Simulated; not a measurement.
# NaCrS2, r2SCANh: a self-consistent calculation at fixed positions

Program: an electronic-structure code (development build), plane waves with its own PAW datasets. The cell is a known structure type with other elements put in, then strained and with its atoms displaced. It was generated, and needn't be a real material.

## Input

Lengths are in Å, energies in eV and positions fractional. Keys for the starting density, mixing and convergence are left out.

```yaml
crystal:
  lattice:
    - [1.850034, 3.135157, -0.113012]
    - [-1.757647, 3.081817, -0.074982]
    - [-0.10007, -2.270036, 6.63056]
  atoms:
    - { symbol: Na, position: [0.452585, 0.512552, 0.5325] }
    - { symbol: Cr, position: [0.021388, 0.011424, 0.996409], spin: 3.0 }
    - { symbol: S, position: [0.267932, 0.224431, 0.785204] }
    - { symbol: S, position: [0.720094, 0.726809, 0.226206] }
kpoints:
  mp_grid: { grid: [6, 6, 3], shift: [0, 0, 0] }
magnetization:
  spin_polarized: true
scf:
  occupations: { method: fermi_dirac }
hamiltonian:
  pseudopotentials: { kind: paw }
  xc: r2scanh
basis:
  ecutwfc: 500
```

## Result

- Free energy: -6686.6243 eV per cell, -1671.6561 eV per atom (its zero depends on the PAW datasets)
- Energy extrapolated to zero smearing: -6686.6242 eV per cell
- Valence electrons: 35
- k-points at the start of the run: 56
- Spin: collinear
- Total spin moment of the cell: about 3.0 μB

Electrons near each atom are the smooth valence density's integral over a sphere (radii in Å: Na 1.40, Cr 1.40, S 1.32). The spheres may overlap, only waves up to 11 Å⁻¹ are summed, and the values aren't ionic charges. The spin moments are the program's own, from other spheres that don't overlap.

| Atom | Electrons | Spin moment, μB |
|---|---|---|
| Na 1 | 8.39 | 0.00 |
| Cr 2 | 13.03 | 2.89 |
| S 3 | 5.46 | -0.08 |
| S 4 | 5.36 | -0.11 |

Long-wave Fourier components of the smooth valence density, as the integral over the cell of the density times exp(-iG·r), in electrons:

| h k l | d, Å | Re | Im |
|---|---|---|---|
| 0 0 1 | 6.558 | 6.42 | 1.85 |
| 0 0 2 | 3.279 | 10.4 | -1.90 |
| 1 0 0 | 3.095 | 2.10 | -3.30 |
| 1 1 -1 | 3.094 | 2.81 | -4.95 |
| 1 0 -1 | 3.049 | 9.63 | 1.35 |
| 0 1 0 | 3.037 | 2.71 | -0.15 |
| 0 1 -1 | 2.950 | 10.7 | -1.02 |
| 1 1 0 | 2.910 | 10.4 | -1.43 |
| 1 1 -2 | 2.698 | 17.6 | 2.64 |
| 1 0 1 | 2.601 | 18.3 | -0.35 |
| 0 1 1 | 2.595 | 18.2 | -1.70 |
| 1 0 -2 | 2.522 | 2.60 | -5.57 |
| 0 1 -2 | 2.440 | 0.99 | -3.19 |
| 1 1 1 | 2.369 | 0.71 | -1.74 |

This state isn't known to be the ground state. A hybrid can settle in a wrong state on a partly filled d or f shell, so these values are doubtful.
